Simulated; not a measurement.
# InPd2Er, PBE +U: a self-consistent calculation at fixed positions

Program: an electronic-structure code (development build), plane waves with its own PAW datasets. The cell is strained, with displaced atoms. It was generated, and needn't be a real material.

## Input

Lengths are in Å, energies in eV and positions fractional. Keys for the starting density, mixing and convergence are left out.

```yaml
crystal:
  lattice:
    - [0.03636, 3.334297, 3.201471]
    - [3.360381, 0.02441, 3.213421]
    - [3.390574, 3.376439, -0.005782]
  atoms:
    - { symbol: In, position: [0.948533, 0.986142, 0.027798] }
    - { symbol: Pd, position: [0.190401, 0.226945, 0.35947] }
    - { symbol: Pd, position: [0.724911, 0.730359, 0.790316] }
    - { symbol: Er, position: [0.501112, 0.428906, 0.580978] }
kpoints:
  mp_grid: { grid: [5, 5, 5], shift: [0.5, 0.5, 0.5] }
magnetization:
  spin_polarized: true
scf:
  occupations: { method: gaussian, width: 0.0144 }
hamiltonian:
  pseudopotentials: { kind: paw }
  xc: pbe
  hubbard:
    projectors: atomic
    sites:
      - { species: Er, l: f, u_eff: 7.26 }
      - { species: Pd, l: d, u_eff: 1.26 }
basis:
  ecutwfc: 420
```

## Result

- Free energy: -31632.0982 eV per cell, -7908.0246 eV per atom (its zero depends on the PAW datasets)
- Energy extrapolated to zero smearing: -31632.0982 eV per cell
- Valence electrons: 71
- k-points at the start of the run: 63
- Spin: collinear
- Total spin moment of the cell: about 3.0 μB

Electrons near each atom are the smooth valence density's integral over a sphere (radii in Å: In 1.40, Pd 1.40, Er 1.40). The spheres may overlap, only waves up to 11 Å⁻¹ are summed, and the values aren't ionic charges. The spin moments are the program's own, from other spheres that don't overlap.

| Atom | Electrons | Spin moment, μB |
|---|---|---|
| In 1 | 11.68 | 0.00 |
| Pd 2 | 17.49 | -0.01 |
| Pd 3 | 17.45 | -0.01 |
| Er 4 | 20.03 | 3.01 |

Long-wave Fourier components of the smooth valence density, as its integral over the cell times exp(-iG·r), in electrons:

| h k l | d, Å | Re | Im |
|---|---|---|---|
| 0 0 1 | 3.841 | -10.8 | 9.16 |
| 1 1 1 | 3.832 | -4.94 | 3.07 |
| 0 1 0 | 3.797 | -5.51 | -6.27 |
| 1 0 0 | 3.778 | -4.98 | 3.76 |
| 0 1 1 | 3.357 | 0.20 | 6.54 |
| 1 0 1 | 3.343 | -3.12 | -1.23 |
| 1 1 0 | 3.210 | -1.60 | 0.05 |
| 1 1 2 | 2.393 | 31.3 | -15.4 |
| 1 -1 0 | 2.345 | 34.3 | -1.40 |
| 1 2 1 | 2.322 | 34.3 | 7.28 |
| 0 1 -1 | 2.322 | 26.8 | 21.1 |
| 1 0 -1 | 2.318 | 28.0 | 19.9 |
| 2 1 1 | 2.309 | 34.1 | 5.65 |
| 1 2 2 | 2.026 | -9.54 | 3.85 |

This state isn't known to be the ground state. An open f shell has many self-consistent states, and a run often ends in a higher one.
